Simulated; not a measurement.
# Cd2Hg2O4, BLYP: a self-consistent calculation at fixed positions

Program: an electronic-structure code (development build), plane waves with its own PAW datasets. The cell is strained, with displaced atoms. It was generated, and needn't be a real material.

## Input

Lengths are in Å, energies in eV and positions fractional. Keys for the starting density, mixing and convergence are left out.

```yaml
crystal:
  lattice:
    - [2.889561, 5.048757, 0.016332]
    - [2.914263, -1.697071, 0.011431]
    - [0.101602, -0.004632, -5.919532]
  atoms:
    - { symbol: Cd, position: [0.026879, 0.01955, 0.977162] }
    - { symbol: Cd, position: [0.489731, 0.521938, 0.026229] }
    - { symbol: Hg, position: [0.216301, 0.780045, 0.493721] }
    - { symbol: Hg, position: [0.714447, 0.217766, 0.535154] }
    - { symbol: O, position: [0.203016, 0.412483, 0.2133] }
    - { symbol: O, position: [0.657196, 0.035875, 0.219558] }
    - { symbol: O, position: [0.39907, 0.036391, 0.831408] }
    - { symbol: O, position: [0.818272, 0.570724, 0.845399] }
kpoints:
  mp_grid: { grid: [3, 5, 3], shift: [0.5, 0.5, 0.0] }
magnetization:
  spin_polarized: false
scf:
  occupations: { method: fermi_dirac }
  lower_state_search: "off"
hamiltonian:
  pseudopotentials: { kind: paw }
  xc: blyp
basis:
  ecutwfc: 420
```

## Result

- Free energy: -46492.2296 eV per cell, -5811.5287 eV per atom (its zero depends on the PAW datasets)
- Energy extrapolated to zero smearing: -46492.2049 eV per cell
- Valence electrons: 104
- k-points at the start of the run: 23
- Spin: not polarised

Electrons near each atom are the smooth valence density's integral over a sphere (radii in Å: Cd 1.40, Hg 1.40, O 0.95). The spheres may overlap, only waves up to 11 Å⁻¹ are summed, and the values aren't ionic charges.

| Atom | Electrons |
|---|---|
| Cd 1 | 18.79 |
| Cd 2 | 19.17 |
| Hg 3 | 18.52 |
| Hg 4 | 18.61 |
| O 5 | 5.65 |
| O 6 | 5.61 |
| O 7 | 5.60 |
| O 8 | 5.60 |

Long-wave Fourier components of the smooth valence density, as its integral over the cell times exp(-iG·r), in electrons:

| h k l | d, Å | Re | Im |
|---|---|---|---|
| 0 0 1 | 5.920 | 8.98 | 1.29 |
| 1 0 0 | 5.817 | -4.08 | -3.00 |
| 1 0 1 | 4.160 | -6.51 | 1.05 |
| 1 0 -1 | 4.138 | 4.30 | -5.85 |
| 0 1 0 | 3.372 | 6.21 | -2.33 |
| 0 0 2 | 2.960 | 36.7 | -0.59 |
| 0 1 1 | 2.945 | -5.20 | 4.15 |
| 1 -1 0 | 2.927 | -2.10 | -3.42 |
| 0 1 -1 | 2.915 | -4.50 | -4.64 |
| 2 0 0 | 2.909 | -3.42 | -11.8 |
| 1 1 0 | 2.908 | 36.7 | 2.95 |
| 1 0 2 | 2.643 | 6.26 | 4.20 |
| 1 0 -2 | 2.633 | -1.70 | -11.2 |
| 1 -1 -1 | 2.632 | 30.3 | 6.67 |

This state isn't known to be the ground state.
